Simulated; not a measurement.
# O2S2La2Cu2, PBE +U: a self-consistent calculation at fixed positions

Program: an electronic-structure code (development build), plane waves with its own PAW datasets. The cell is strained, with displaced atoms. It was generated, and needn't be a real material.

## Input

Lengths are in Å, energies in eV and positions fractional. Keys for the starting density, mixing and convergence are left out.

```yaml
crystal:
  lattice:
    - [3.977759, 0.027611, 0.02843]
    - [0.027611, 3.948161, -0.009688]
    - [0.060594, -0.020648, 8.516081]
  atoms:
    - { symbol: O, position: [0.271327, 0.786916, 0.990888] }
    - { symbol: O, position: [0.736481, 0.219762, 0.00554] }
    - { symbol: S, position: [0.225701, 0.225347, 0.668606] }
    - { symbol: S, position: [0.739036, 0.771606, 0.346967] }
    - { symbol: La, position: [0.268772, 0.290961, 0.157784] }
    - { symbol: La, position: [0.786008, 0.753056, 0.858806] }
    - { symbol: Cu, position: [0.205962, 0.806257, 0.49449] }
    - { symbol: Cu, position: [0.772734, 0.227829, 0.499883] }
kpoints:
  mp_grid: { grid: [5, 5, 2], shift: [0.0, 0.0, 0.5] }
magnetization:
  spin_polarized: true
scf:
  occupations: { method: gaussian, width: 0.0967 }
hamiltonian:
  pseudopotentials: { kind: paw }
  xc: pbe
  hubbard:
    projectors: all-electron-ortho-atomic
    sites: [{ species: Cu, l: d, u_eff: 6.15 }]
basis:
  ecutwfc: 420
```

## Result

- Free energy: -28699.1241 eV per cell, -3587.3905 eV per atom (its zero depends on the PAW datasets)
- Energy extrapolated to zero smearing: -28699.1241 eV per cell
- Valence electrons: 84
- k-points at the start of the run: 25
- Spin: collinear, with every site's spin moment under 0.01 μB

Electrons near each atom are the smooth valence density's integral over a sphere (radii in Å: O 0.95, S 1.32, La 1.40, Cu 1.40). The spheres may overlap, only waves up to 11 Å⁻¹ are summed, and the values aren't ionic charges.

| Atom | Electrons |
|---|---|
| O 1 | 5.73 |
| O 2 | 5.73 |
| S 3 | 5.46 |
| S 4 | 5.52 |
| La 5 | 8.27 |
| La 6 | 8.40 |
| Cu 7 | 18.84 |
| Cu 8 | 18.79 |

Long-wave Fourier components of the smooth valence density, as the integral over the cell of the density times exp(-iG·r), in electrons:

| h k l | d, Å | Re | Im |
|---|---|---|---|
| 0 0 1 | 8.515 | -19.5 | -0.76 |
| 0 0 2 | 4.258 | 36.2 | 2.16 |
| 1 0 0 | 3.977 | 6.57 | 0.42 |
| 0 1 0 | 3.948 | 9.75 | -0.68 |
| 1 0 1 | 3.623 | -9.97 | 1.66 |
| 0 1 -1 | 3.588 | -4.18 | -0.06 |
| 1 0 -1 | 3.584 | -4.76 | -2.24 |
| 0 1 1 | 3.575 | -9.19 | 2.19 |
| 1 0 2 | 2.927 | -5.11 | 2.69 |
| 0 1 -2 | 2.902 | 22.2 | -1.07 |
| 0 1 2 | 2.888 | -4.28 | 1.61 |
| 1 0 -2 | 2.886 | 14.6 | 0.64 |
| 0 0 3 | 2.838 | -21.9 | -0.84 |
| 1 1 0 | 2.822 | 25.2 | 0.12 |

This state isn't known to be the ground state.
